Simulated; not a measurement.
# Fe3Pd, r2SCAN: a self-consistent calculation at fixed positions

Program: an electronic-structure code (development build), plane waves with its own PAW datasets. The cell is strained, with displaced atoms. It was generated, and needn't be a real material.

## Input

Lengths are in Å, energies in eV and positions fractional. Keys for the starting density, mixing and convergence are left out.

```yaml
crystal:
  lattice:
    - [3.851206, -0.011375, -0.038347]
    - [-0.011375, 3.938313, -0.026136]
    - [-0.038347, -0.026136, 3.745748]
  atoms:
    - { symbol: Fe, position: [0.966275, 0.493466, 0.57204] }
    - { symbol: Fe, position: [0.488075, 0.097094, 0.510245] }
    - { symbol: Fe, position: [0.467941, 0.563626, 0.0152] }
    - { symbol: Pd, position: [0.053994, 0.9682, 0.930201] }
kpoints:
  mp_grid: { grid: [5, 5, 5], shift: [0.5, 0.0, 0.5] }
magnetization:
  spin_polarized: false
scf:
  occupations: { method: fermi_dirac }
  lower_state_search: "off"
hamiltonian:
  pseudopotentials: { kind: paw }
  xc: r2scan
basis:
  ecutwfc: 500
```

## Result

- Free energy: -20437.6063 eV per cell, -5109.4016 eV per atom (its zero depends on the PAW datasets)
- Energy extrapolated to zero smearing: -20437.4421 eV per cell
- Valence electrons: 66
- k-points at the start of the run: 63
- Spin: not polarised

Electrons near each atom are the smooth valence density's integral over a sphere (radii in Å: Fe 1.40, Pd 1.40). The spheres may overlap, only waves up to 11 Å⁻¹ are summed, and the values aren't ionic charges.

| Atom | Electrons |
|---|---|
| Fe 1 | 15.76 |
| Fe 2 | 15.65 |
| Fe 3 | 15.69 |
| Pd 4 | 17.58 |

Long-wave Fourier components of the smooth valence density, as the integral over the cell of the density times exp(-iG·r), in electrons:

| h k l | d, Å | Re | Im |
|---|---|---|---|
| 0 1 0 | 3.938 | -0.79 | -0.20 |
| 1 0 0 | 3.851 | -0.01 | -5.39 |
| 0 0 1 | 3.745 | 0.69 | 10.9 |
| 1 -1 0 | 2.761 | -0.84 | -8.16 |
| 1 1 0 | 2.745 | 1.50 | -0.80 |
| 0 1 -1 | 2.732 | 0.40 | 11.5 |
| 1 0 -1 | 2.712 | -0.50 | -15.8 |
| 0 1 1 | 2.695 | 0.55 | 13.8 |
| 1 0 1 | 2.658 | 0.18 | 2.54 |
| 1 1 -1 | 2.240 | 31.7 | -3.84 |
| 1 -1 -1 | 2.228 | 26.0 | 10.5 |
| 1 -1 1 | 2.217 | 32.8 | 6.38 |
| 1 1 1 | 2.189 | 33.1 | -7.10 |
| 0 2 0 | 1.969 | 23.4 | -10.2 |

This state isn't known to be the ground state. Spin polarisation was switched off, and a magnetic state may lie much lower.
